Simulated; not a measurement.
# NiLi11Cl12, PBEsol +U: a self-consistent calculation at fixed positions

Program: an electronic-structure code (development build), plane waves with its own PAW datasets. The cell is a crystal's, with a point defect. It was generated, and needn't be a real material.

## Input

Lengths are in Å, energies in eV and positions fractional. Keys for the starting density, mixing and convergence are left out.

```yaml
crystal:
  lattice:
    - [0.0, 5.12228013, 5.12228013]
    - [5.12228013, 0.0, 5.12228013]
    - [7.68342019, 7.68342019, 0.0]
  atoms:
    - { symbol: Ni, position: [0.0, 0.0, 0.0], spin: 2.0 }
    - { symbol: Li, position: [0.0, 0.0, 0.333333333] }
    - { symbol: Li, position: [0.0, 0.0, 0.666666667] }
    - { symbol: Li, position: [0.0, 0.5, 0.0] }
    - { symbol: Li, position: [0.0, 0.5, 0.333333333] }
    - { symbol: Li, position: [0.0, 0.5, 0.666666667] }
    - { symbol: Li, position: [0.5, 0.0, 0.0] }
    - { symbol: Li, position: [0.5, 0.0, 0.333333333] }
    - { symbol: Li, position: [0.5, 0.0, 0.666666667] }
    - { symbol: Li, position: [0.5, 0.5, 0.0] }
    - { symbol: Li, position: [0.5, 0.5, 0.333333333] }
    - { symbol: Li, position: [0.5, 0.5, 0.666666667] }
    - { symbol: Cl, position: [0.25, 0.25, 0.166666667] }
    - { symbol: Cl, position: [0.25, 0.25, 0.5] }
    - { symbol: Cl, position: [0.25, 0.25, 0.833333333] }
    - { symbol: Cl, position: [0.25, 0.75, 0.166666667] }
    - { symbol: Cl, position: [0.25, 0.75, 0.5] }
    - { symbol: Cl, position: [0.25, 0.75, 0.833333333] }
    - { symbol: Cl, position: [0.75, 0.25, 0.166666667] }
    - { symbol: Cl, position: [0.75, 0.25, 0.5] }
    - { symbol: Cl, position: [0.75, 0.25, 0.833333333] }
    - { symbol: Cl, position: [0.75, 0.75, 0.166666667] }
    - { symbol: Cl, position: [0.75, 0.75, 0.5] }
    - { symbol: Cl, position: [0.75, 0.75, 0.833333333] }
kpoints:
  mp_grid: { grid: [3, 3, 2], shift: [0.0, 0.0, 0.0] }
magnetization:
  spin_polarized: true
scf:
  occupations: { method: fermi_dirac }
hamiltonian:
  pseudopotentials: { kind: paw }
  xc: pbesol
  hubbard:
    projectors: all-electron-ortho-atomic
    sites: [{ species: Ni, l: d, u_eff: 3.5 }]
basis:
  ecutwfc: 420
total_charge: 1
```

## Result

- Free energy: -20811.4006 eV per cell, -867.1417 eV per atom (its zero depends on the PAW datasets)
- Energy extrapolated to zero smearing: -20811.4001 eV per cell
- Valence electrons: 134
- k-points at the start of the run: 8
- Spin: collinear
- Total spin moment of the cell: about 1.9 μB

Electrons near each atom are the smooth valence density's integral over a sphere (radii in Å: Ni 1.38, Li 1.40, Cl 1.28). The spheres may overlap, only waves up to 11 Å⁻¹ are summed, and the values aren't ionic charges. The spin moments are the program's own, from other spheres that don't overlap.

| Atom | Electrons | Spin moment, μB |
|---|---|---|
| Ni 1 | 16.86 | 1.65 |
| Li 2 | 2.65 | 0.00 |
| Li 3 | 2.65 | 0.00 |
| Li 4 | 2.66 | 0.00 |
| Li 5 | 2.65 | 0.00 |
| Li 6 | 2.65 | 0.00 |
| Li 7 | 2.66 | 0.00 |
| Li 8 | 2.65 | 0.00 |
| Li 9 | 2.65 | 0.00 |
| Li 10 | 2.66 | 0.00 |
| Li 11 | 2.63 | 0.01 |
| Li 12 | 2.63 | 0.01 |
| Cl 13 | 6.23 | 0.00 |
| Cl 14 | 6.23 | 0.00 |
| Cl 15 | 6.22 | 0.05 |
| Cl 16 | 6.22 | 0.05 |
| Cl 17 | 6.23 | 0.00 |
| Cl 18 | 6.22 | 0.05 |
| Cl 19 | 6.22 | 0.05 |
| Cl 20 | 6.23 | 0.00 |
| Cl 21 | 6.22 | 0.05 |
| Cl 22 | 6.22 | 0.05 |
| Cl 23 | 6.23 | 0.00 |
| Cl 24 | 6.23 | 0.00 |

Eigenvalues of the Hubbard occupation matrices (spin up; spin down):

- Ni 1 3d: 1.00 1.00 1.00 1.00 1.00; 0.19 0.19 1.00 1.00 1.00

Long-wave Fourier components of the smooth valence density, as its integral over the cell times exp(-iG·r), in electrons:

| h k l | d, Å | Re | Im |
|---|---|---|---|
| 0 0 1 | 8.872 | 14.3 | 0.00 |
| 1 1 1 | 6.274 | 14.0 | 0.00 |
| 0 1 0 | 5.915 | 13.9 | 0.00 |
| 1 0 0 | 5.915 | 13.9 | 0.00 |
| 0 1 1 | 5.915 | 13.8 | 0.00 |
| 1 0 1 | 5.915 | 13.8 | 0.00 |
| 1 1 0 | 5.122 | 13.4 | 0.00 |
| 1 1 2 | 5.122 | 13.7 | 0.00 |
| 0 0 2 | 4.436 | 13.5 | 0.00 |
| 0 1 -1 | 4.304 | 13.2 | 0.00 |
| 1 0 -1 | 4.304 | 13.2 | 0.00 |
| 0 1 2 | 4.304 | 12.9 | 0.00 |
| 1 0 2 | 4.304 | 12.9 | 0.00 |
| 1 -1 0 | 3.622 | 12.5 | 0.00 |

This state isn't known to be the ground state.
